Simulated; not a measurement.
# Sb2Be2Na2, a composed functional: a self-consistent calculation at fixed positions

Program: an electronic-structure code (development build), plane waves with its own PAW datasets. The cell is strained, with displaced atoms. It was generated, and needn't be a real material.

## Input

Lengths are in Å, energies in eV and positions fractional. Keys for the starting density, mixing and convergence are left out.

```yaml
crystal:
  lattice:
    - [4.209824, -0.035913, -0.021481]
    - [-2.136014, 3.72517, -0.004913]
    - [-0.048312, -0.040651, 9.395111]
  atoms:
    - { symbol: Sb, position: [0.266052, 0.634713, 0.24547] }
    - { symbol: Sb, position: [0.649986, 0.370021, 0.746746] }
    - { symbol: Be, position: [0.455914, 0.711133, 0.747518] }
    - { symbol: Be, position: [0.701723, 0.361568, 0.245638] }
    - { symbol: Na, position: [0.937959, 0.012731, 0.008179] }
    - { symbol: Na, position: [0.057081, 0.002731, 0.551426] }
kpoints:
  mp_grid: { grid: [5, 5, 2], shift: [0.0, 0.5, 0.5] }
magnetization:
  spin_polarized: false
scf:
  occupations: { method: fermi_dirac, width: 0.0154 }
  lower_state_search: "off"
hamiltonian:
  pseudopotentials: { kind: paw }
  xc: { exchange: { rpw86: 0.31, b88: 0.69 }, correlation: pbe }
basis:
  ecutwfc: 420
```

## Result

- Free energy: -16196.1037 eV per cell, -2699.3506 eV per atom (its zero depends on the PAW datasets)
- Energy extrapolated to zero smearing: -16196.1037 eV per cell
- Valence electrons: 52
- k-points at the start of the run: 25
- Spin: not polarised

Electrons near each atom are the smooth valence density's integral over a sphere (radii in Å: Sb 1.40, Be 1.31, Na 1.40). The spheres may overlap, only waves up to 11 Å⁻¹ are summed, and the values aren't ionic charges.

| Atom | Electrons |
|---|---|
| Sb 1 | 13.33 |
| Sb 2 | 13.42 |
| Be 3 | 2.02 |
| Be 4 | 1.93 |
| Na 5 | 8.21 |
| Na 6 | 8.28 |

Long-wave Fourier components of the smooth valence density, as the integral over the cell of the density times exp(-iG·r), in electrons:

| h k l | d, Å | Re | Im |
|---|---|---|---|
| 0 0 1 | 9.395 | 0.57 | 2.22 |
| 0 0 2 | 4.697 | -12.4 | -6.71 |
| 0 1 0 | 3.707 | -0.65 | -0.31 |
| 1 -1 0 | 3.687 | 3.65 | -1.64 |
| 1 0 0 | 3.634 | 5.17 | -1.18 |
| 0 1 -1 | 3.458 | -13.2 | -2.00 |
| 1 -1 -1 | 3.438 | -16.8 | -1.32 |
| 0 1 1 | 3.438 | 13.7 | 1.78 |
| 1 -1 1 | 3.427 | 16.4 | 12.8 |
| 1 0 -1 | 3.404 | 16.3 | 8.12 |
| 1 0 1 | 3.374 | -15.5 | 1.00 |
| 0 0 3 | 3.131 | 2.63 | 4.49 |
| 0 1 -2 | 2.922 | 23.9 | 3.17 |
| 1 -1 -2 | 2.907 | 19.5 | 7.20 |

This state isn't known to be the ground state.
